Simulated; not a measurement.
# NaCrSe2, r2SCAN: a self-consistent calculation at fixed positions

Program: an electronic-structure code (development build), plane waves with its own PAW datasets. The cell is disordered. It was generated, and needn't be a real material.

## Input

Lengths are in Å, energies in eV and positions fractional. Keys for the starting density, mixing and convergence are left out.

```yaml
crystal:
  lattice:
    - [4.539004, 0.447226, -0.327412]
    - [-0.529502, 4.395773, 0.004886]
    - [0.126461, 0.026185, 4.50489]
  atoms:
    - { symbol: Na, position: [0.924355, 0.831648, 0.849923] }
    - { symbol: Cr, position: [0.450151, 0.90795, 0.352736] }
    - { symbol: Se, position: [0.906871, 0.329713, 0.280992] }
    - { symbol: Se, position: [0.401442, 0.408178, 0.983798] }
kpoints:
  mp_grid: { grid: [4, 4, 4], shift: [0.0, 0.5, 0.5] }
magnetization:
  spin_polarized: false
scf:
  occupations: { method: fermi_dirac, width: 0.0115 }
  lower_state_search: "off"
hamiltonian:
  pseudopotentials: { kind: paw }
  xc: r2scan
basis:
  ecutwfc: 500
```

## Result

- Free energy: -15824.8339 eV per cell, -3956.2085 eV per atom (its zero depends on the PAW datasets)
- Energy extrapolated to zero smearing: -15824.8330 eV per cell
- Valence electrons: 55
- k-points at the start of the run: 32
- Spin: not polarised

Electrons near each atom are the smooth valence density's integral over a sphere (radii in Å: Na 1.40, Cr 1.40, Se 1.40). The spheres may overlap, only waves up to 11 Å⁻¹ are summed, and the values aren't ionic charges.

| Atom | Electrons |
|---|---|
| Na 1 | 8.29 |
| Cr 2 | 12.77 |
| Se 3 | 14.93 |
| Se 4 | 14.95 |

Long-wave Fourier components of the smooth valence density, as the integral over the cell of the density times exp(-iG·r), in electrons:

| h k l | d, Å | Re | Im |
|---|---|---|---|
| 1 0 0 | 4.567 | -3.84 | -0.39 |
| 0 0 1 | 4.503 | 8.27 | -14.6 |
| 0 1 0 | 4.426 | -4.14 | -6.01 |
| 1 0 -1 | 3.278 | -3.91 | -6.37 |
| 1 -1 0 | 3.213 | -2.44 | 4.59 |
| 0 1 1 | 3.161 | -20.8 | -3.31 |
| 0 1 -1 | 3.152 | -1.61 | -4.26 |
| 1 1 0 | 3.145 | -0.77 | -1.45 |
| 1 0 1 | 3.139 | -0.06 | -1.99 |
| 1 -1 -1 | 2.656 | 10.5 | -24.4 |
| 1 1 -1 | 2.613 | 27.6 | 14.5 |
| 1 -1 1 | 2.577 | 28.2 | 16.4 |
| 1 1 1 | 2.545 | -13.9 | 22.2 |
| 2 0 0 | 2.284 | 15.9 | 25.8 |

This state isn't known to be the ground state. Spin polarisation was switched off, and a magnetic state may lie much lower.
